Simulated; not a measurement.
# C5Os3Ca2, a composed functional: a self-consistent calculation at fixed positions

Program: an electronic-structure code (development build), plane waves with its own PAW datasets. The cell is a known structure type with other elements put in, then strained and with its atoms displaced. It was generated, and needn't be a real material.

## Input

Lengths are in Å, energies in eV and positions fractional. Keys for the starting density, mixing and convergence are left out.

```yaml
crystal:
  lattice:
    - [0.024244, 3.857521, -0.043666]
    - [0.556124, -1.981117, 5.432808]
    - [6.476064, -1.889117, 0.037226]
  atoms:
    - { symbol: C, position: [0.399909, 0.011696, 0.306335] }
    - { symbol: C, position: [0.142906, 0.042164, 0.70754] }
    - { symbol: C, position: [0.462086, 0.973284, 0.891552] }
    - { symbol: C, position: [0.568254, 0.988355, 0.077849] }
    - { symbol: C, position: [0.691723, 0.502618, 0.500575] }
    - { symbol: Os, position: [0.877057, 0.889631, 0.39271] }
    - { symbol: Os, position: [0.623131, 0.141259, 0.584586] }
    - { symbol: Os, position: [0.982545, 0.995179, 0.988078] }
    - { symbol: Ca, position: [0.02907, 0.466084, 0.202272] }
    - { symbol: Ca, position: [0.380266, 0.555159, 0.749108] }
kpoints:
  mp_grid: { grid: [5, 4, 3], shift: [0.5, 0.0, 0.5] }
magnetization:
  spin_polarized: false
scf:
  occupations: { method: fermi_dirac }
  lower_state_search: "off"
hamiltonian:
  pseudopotentials: { kind: paw }
  xc: { exchange: { pbe: 0.59, rpw86: 0.41 }, correlation: pbesol }
basis:
  ecutwfc: 420
```

## Result

- Free energy: -39204.2650 eV per cell, -3920.4265 eV per atom (its zero depends on the PAW datasets)
- Energy extrapolated to zero smearing: -39204.1867 eV per cell
- Valence electrons: 88
- k-points at the start of the run: 31
- Spin: not polarised

Electrons near each atom are the smooth valence density's integral over a sphere (radii in Å: C 1.06, Os 1.40, Ca 1.40). The spheres may overlap, only waves up to 11 Å⁻¹ are summed, and the values aren't ionic charges.

| Atom | Electrons |
|---|---|
| C 1 | 3.96 |
| C 2 | 4.08 |
| C 3 | 5.01 |
| C 4 | 4.91 |
| C 5 | 3.72 |
| Os 6 | 15.18 |
| Os 7 | 15.37 |
| Os 8 | 15.77 |
| Ca 9 | 8.49 |
| Ca 10 | 8.61 |

Long-wave Fourier components of the smooth valence density, as its integral over the cell times exp(-iG·r), in electrons:

| h k l | d, Å | Re | Im |
|---|---|---|---|
| 0 0 1 | 6.451 | -6.56 | 0.47 |
| 0 1 0 | 5.409 | 26.2 | -0.61 |
| 0 1 1 | 4.382 | 8.60 | 2.08 |
| 0 1 -1 | 3.942 | -3.03 | 3.25 |
| 1 -1 -1 | 3.540 | 6.25 | 5.63 |
| 1 0 0 | 3.520 | 5.65 | 9.71 |
| 1 -1 0 | 3.499 | 3.77 | 3.90 |
| 1 0 -1 | 3.431 | 4.46 | 3.03 |
| 0 0 2 | 3.225 | 6.07 | -0.25 |
| 0 1 2 | 2.910 | 5.93 | 4.98 |
| 1 0 1 | 2.834 | 12.9 | -22.5 |
| 1 -1 -2 | 2.817 | 6.02 | -22.4 |
| 1 -1 1 | 2.756 | 2.06 | 6.27 |
| 0 2 0 | 2.704 | 26.0 | -1.06 |

This state isn't known to be the ground state.
